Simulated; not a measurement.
# Y3Ga3Cu3P5Ni5Hf5, PBE: a self-consistent calculation at fixed positions

Program: an electronic-structure code (development build), plane waves with its own PAW datasets. The cell is a stack of two films. It was generated, and needn't be a real material.

## Input

Lengths are in Å, energies in eV and positions fractional. Keys for the starting density, mixing and convergence are left out.

```yaml
crystal:
  lattice:
    - [3.851105, -0.117175, -0.127637]
    - [0.191438, -6.751239, 0.12877]
    - [-0.683308, -0.421951, 22.08943]
  atoms:
    - { symbol: "Y", position: [0.903208, 0.689272, 0.226798] }
    - { symbol: "Y", position: [0.912737, 0.197991, 0.18806] }
    - { symbol: "Y", position: [0.905205, 0.559351, 0.041673] }
    - { symbol: Ga, position: [0.400529, 0.494767, 0.154314] }
    - { symbol: Ga, position: [0.405307, 0.989662, 0.262636] }
    - { symbol: Ga, position: [0.868353, 0.985499, 0.039997] }
    - { symbol: Cu, position: [0.438589, 0.888021, 0.123585] }
    - { symbol: Cu, position: [0.3895, 0.366935, 0.287249] }
    - { symbol: Cu, position: [0.387992, 0.23403, 0.046101] }
    - { symbol: P, position: [0.270964, 0.490229, 0.439827] }
    - { symbol: P, position: [0.801842, 0.463967, 0.573045] }
    - { symbol: P, position: [0.291394, 0.467728, 0.696219] }
    - { symbol: P, position: [0.762617, 0.491264, 0.822766] }
    - { symbol: P, position: [0.293639, 0.477049, 0.944121] }
    - { symbol: Ni, position: [0.283885, 0.893344, 0.443235] }
    - { symbol: Ni, position: [0.800072, 0.884206, 0.573519] }
    - { symbol: Ni, position: [0.27376, 0.891027, 0.69545] }
    - { symbol: Ni, position: [0.791285, 0.86787, 0.821542] }
    - { symbol: Ni, position: [0.313274, 0.88903, 0.948645] }
    - { symbol: Hf, position: [0.77838, 0.225253, 0.39857] }
    - { symbol: Hf, position: [0.283102, 0.25165, 0.52034] }
    - { symbol: Hf, position: [0.773565, 0.252129, 0.653265] }
    - { symbol: Hf, position: [0.316264, 0.247998, 0.786646] }
    - { symbol: Hf, position: [0.806354, 0.258347, 0.900916] }
kpoints:
  mp_grid: { grid: [5, 3, 1], shift: [0.5, 0.0, 0.5] }
magnetization:
  spin_polarized: false
scf:
  occupations: { method: fermi_dirac }
  lower_state_search: "off"
hamiltonian:
  pseudopotentials: { kind: paw }
  xc: pbe
basis:
  ecutwfc: 420
```

## Result

- Free energy: -154348.6863 eV per cell, -6431.1953 eV per atom (its zero depends on the PAW datasets)
- Energy extrapolated to zero smearing: -154348.2851 eV per cell
- Valence electrons: 374
- k-points at the start of the run: 8
- Spin: not polarised

Electrons near each atom are the smooth valence density's integral over a sphere (radii in Å: Y 1.40, Ga 1.40, Cu 1.40, P 1.39, Ni 1.38, Hf 1.40). The spheres may overlap, only waves up to 11 Å⁻¹ are summed, and the values aren't ionic charges.

| Atom | Electrons |
|---|---|
| Y 1 | 8.85 |
| Y 2 | 8.93 |
| Y 3 | 8.82 |
| Ga 4 | 12.14 |
| Ga 5 | 11.98 |
| Ga 6 | 11.94 |
| Cu 7 | 18.30 |
| Cu 8 | 18.29 |
| Cu 9 | 18.41 |
| P 10 | 4.51 |
| P 11 | 4.71 |
| P 12 | 4.57 |
| P 13 | 4.74 |
| P 14 | 4.49 |
| Ni 15 | 17.04 |
| Ni 16 | 16.93 |
| Ni 17 | 16.93 |
| Ni 18 | 16.98 |
| Ni 19 | 17.00 |
| Hf 20 | 23.61 |
| Hf 21 | 23.93 |
| Hf 22 | 24.07 |
| Hf 23 | 23.92 |
| Hf 24 | 24.06 |

Long-wave Fourier components of the smooth valence density, as its integral over the cell times exp(-iG·r), in electrons:

| h k l | d, Å | Re | Im |
|---|---|---|---|
| 0 0 1 | 22.041 | 10.0 | 13.5 |
| 0 0 2 | 11.021 | 10.2 | -8.48 |
| 0 0 3 | 7.347 | -13.4 | -5.77 |
| 0 1 0 | 6.738 | 51.3 | -79.6 |
| 0 1 1 | 6.519 | 11.9 | 35.1 |
| 0 1 -1 | 6.371 | -13.2 | 4.78 |
| 0 1 2 | 5.857 | 41.5 | -5.09 |
| 0 1 -2 | 5.646 | -6.75 | 0.34 |
| 0 0 4 | 5.510 | 1.01 | 1.98 |
| 0 1 3 | 5.071 | -0.46 | -24.9 |
| 0 1 -3 | 4.867 | 2.45 | 1.84 |
| 0 0 5 | 4.408 | 0.62 | -29.7 |
| 0 1 4 | 4.354 | -13.9 | 8.86 |
| 0 1 -4 | 4.182 | 14.4 | -2.88 |

This state isn't known to be the ground state.
